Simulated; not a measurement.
# LaAs, a composed functional: a self-consistent calculation at fixed positions

Program: an electronic-structure code (development build), plane waves with its own PAW datasets. The cell is a known structure type with other elements put in, at an estimated volume, with no exact symmetry. It was generated, and needn't be a real material.

## Input

Lengths are in Å, energies in eV and positions fractional. Keys for the starting density, mixing and convergence are left out.

```yaml
crystal:
  lattice:
    - [0.14716541, 3.07974723, 3.10551202]
    - [3.14448098, 0.10106629, 3.15161115]
    - [3.12353623, 3.10490061, 0.12201103]
  atoms:
    - { symbol: La, position: [0.484684, 0.573315, 0.438829] }
    - { symbol: As, position: [0.938598, 0.006588, 0.078388] }
kpoints:
  mp_grid: { grid: [5, 5, 5], shift: [0.5, 0.5, 0.5] }
magnetization:
  spin_polarized: false
scf:
  occupations: { method: methfessel_paxton, width: 0.0135 }
  lower_state_search: "off"
hamiltonian:
  pseudopotentials: { kind: paw }
  xc:
    exchange: { pbe: { weight: 1.0, kappa: 1.276, mu: 0.187 } }
    correlation: pbesol
basis:
  ecutwfc: 420
```

## Result

- Free energy: -11085.3226 eV per cell, -5542.6613 eV per atom (its zero depends on the PAW datasets)
- Energy extrapolated to zero smearing: -11085.3226 eV per cell
- Valence electrons: 26
- k-points at the start of the run: 63
- Spin: not polarised

Electrons near each atom are the smooth valence density's integral over a sphere (radii in Å: La 1.40, As 1.40). The spheres may overlap, only waves up to 11 Å⁻¹ are summed, and the values aren't ionic charges.

| Atom | Electrons |
|---|---|
| La 1 | 8.26 |
| As 2 | 14.28 |

Long-wave Fourier components of the smooth valence density, as its integral over the cell times exp(-iG·r), in electrons:

| h k l | d, Å | Re | Im |
|---|---|---|---|
| 1 1 1 | 3.671 | 5.96 | -1.81 |
| 0 1 0 | 3.513 | 6.61 | 1.81 |
| 0 0 1 | 3.483 | 5.14 | -7.20 |
| 1 0 0 | 3.444 | 5.30 | 3.69 |
| 1 1 0 | 3.063 | 13.5 | 2.04 |
| 0 1 1 | 3.055 | 13.0 | -5.57 |
| 1 0 1 | 3.039 | 13.8 | 0.76 |
| 1 2 1 | 2.224 | 9.57 | -2.35 |
| 1 1 2 | 2.200 | 8.08 | -3.88 |
| 2 1 1 | 2.183 | 9.41 | 2.03 |
| 0 1 -1 | 2.133 | 8.01 | 1.95 |
| 1 -1 0 | 2.112 | 8.29 | 4.02 |
| 1 0 -1 | 2.107 | 6.44 | 5.27 |
| 1 2 2 | 1.895 | 3.99 | -4.14 |

This state isn't known to be the ground state.
